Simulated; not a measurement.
# LiGeIn, r2SCAN: a self-consistent calculation at fixed positions

Program: an electronic-structure code (development build), plane waves with its own PAW datasets. The cell is a known structure type with other elements put in, then strained and with its atoms displaced. It was generated, and needn't be a real material.

## Input

Lengths are in Å, energies in eV and positions fractional. Keys for the starting density, mixing and convergence are left out.

```yaml
crystal:
  lattice:
    - [0.039672, 3.10829, 3.166987]
    - [3.168296, -0.024254, 3.230914]
    - [3.131983, 3.135903, 0.012059]
  atoms:
    - { symbol: Li, position: [0.508932, 0.454006, 0.519948] }
    - { symbol: Ge, position: [0.009397, 0.977479, 0.024414] }
    - { symbol: In, position: [0.254934, 0.230425, 0.280955] }
kpoints:
  mp_grid: { grid: [5, 5, 5], shift: [0.0, 0.0, 0.0] }
magnetization:
  spin_polarized: false
scf:
  occupations: { method: fermi_dirac }
  lower_state_search: "off"
hamiltonian:
  pseudopotentials: { kind: paw }
  xc: r2scan
basis:
  ecutwfc: 500
```

## Result

- Free energy: -10120.2914 eV per cell, -3373.4305 eV per atom (its zero depends on the PAW datasets)
- Energy extrapolated to zero smearing: -10120.2859 eV per cell
- Valence electrons: 30
- k-points at the start of the run: 63
- Spin: not polarised

Electrons near each atom are the smooth valence density's integral over a sphere (radii in Å: Li 1.40, Ge 1.40, In 1.40). The spheres may overlap, only waves up to 11 Å⁻¹ are summed, and the values aren't ionic charges.

| Atom | Electrons |
|---|---|
| Li 1 | 2.70 |
| Ge 2 | 12.95 |
| In 3 | 11.61 |

Long-wave Fourier components of the smooth valence density, as the integral over the cell of the density times exp(-iG·r), in electrons:

| h k l | d, Å | Re | Im |
|---|---|---|---|
| 0 1 0 | 3.687 | 9.85 | -7.86 |
| 1 1 1 | 3.650 | 9.65 | 7.76 |
| 0 0 1 | 3.631 | 6.92 | -10.0 |
| 1 0 0 | 3.590 | 8.40 | -9.21 |
| 1 1 0 | 3.192 | 3.87 | 0.53 |
| 1 0 1 | 3.134 | 3.86 | -0.67 |
| 0 1 1 | 3.130 | 3.90 | 0.77 |
| 1 2 1 | 2.262 | 15.0 | 1.29 |
| 0 1 -1 | 2.255 | 14.3 | 4.69 |
| 2 1 1 | 2.218 | 14.7 | -1.66 |
| 1 1 2 | 2.216 | 14.4 | -3.36 |
| 1 -1 0 | 2.213 | 14.5 | -2.93 |
| 1 0 -1 | 2.208 | 14.7 | 1.73 |
| 1 2 0 | 1.940 | 4.65 | 5.20 |

This state isn't known to be the ground state.
